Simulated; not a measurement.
# Cu3N, PBE: a self-consistent calculation at fixed positions

Program: an electronic-structure code (development build), plane waves with its own PAW datasets. The cell is a slab in vacuum. It was generated, and needn't be a real material.

## Input

Lengths are in Å, energies in eV and positions fractional. Keys for the starting density, mixing and convergence are left out.

```yaml
crystal:
  lattice:
    - [3.747682, 0.0, 0.0]
    - [-0.012168, -3.73174, 0.0]
    - [0.0, 0.0, 18.95655205]
  atoms:
    - { symbol: Cu, position: [0.031996, 0.998724, 0.44839378] }
    - { symbol: Cu, position: [0.01419, 0.533901, 0.55160622] }
    - { symbol: Cu, position: [0.51058, 0.006468, 0.54832878] }
    - { symbol: "N", position: [0.996757, 0.989161, 0.54737864] }
kpoints:
  mp_grid: { grid: [5, 5, 1], shift: [0.5, 0.5, 0.0] }
magnetization:
  spin_polarized: false
scf:
  occupations: { method: fermi_dirac, width: 0.0807 }
  lower_state_search: "off"
hamiltonian:
  pseudopotentials: { kind: paw }
  xc: pbe
efield:
  axis: 3
  dipole_correction: true
basis:
  ecutwfc: 420
```

## Result

- Free energy: -20256.1930 eV per cell, -5064.0482 eV per atom (its zero depends on the PAW datasets)
- Energy extrapolated to zero smearing: -20256.1741 eV per cell
- Valence electrons: 62
- k-points at the start of the run: 13
- Spin: not polarised

Electrons near each atom are the smooth valence density's integral over a sphere (radii in Å: Cu 1.40, N 1.02). The spheres may overlap, only waves up to 11 Å⁻¹ are summed, and the values aren't ionic charges.

| Atom | Electrons |
|---|---|
| Cu 1 | 18.45 |
| Cu 2 | 19.24 |
| Cu 3 | 19.09 |
| N 4 | 5.14 |

Long-wave Fourier components of the smooth valence density, as its integral over the cell times exp(-iG·r), in electrons:

| h k l | d, Å | Re | Im |
|---|---|---|---|
| 0 0 1 | 18.957 | -58.4 | 7.11 |
| 0 0 2 | 9.478 | 48.4 | -13.2 |
| 0 0 3 | 6.319 | -33.7 | 17.6 |
| 0 0 4 | 4.739 | 16.7 | -19.7 |
| 0 0 5 | 3.791 | 0.31 | 19.6 |
| 1 0 0 | 3.748 | 19.3 | -3.41 |
| 0 1 0 | 3.732 | 19.9 | 3.12 |
| 1 0 1 | 3.676 | -19.0 | -0.21 |
| 1 0 -1 | 3.676 | -17.2 | 6.63 |
| 0 1 1 | 3.662 | -19.8 | -6.94 |
| 0 1 -1 | 3.662 | -18.0 | 1.07 |
| 1 0 2 | 3.485 | 16.4 | 3.81 |
| 1 0 -2 | 3.485 | 13.1 | -9.10 |
| 0 1 2 | 3.472 | 17.7 | 9.85 |

This state isn't known to be the ground state.
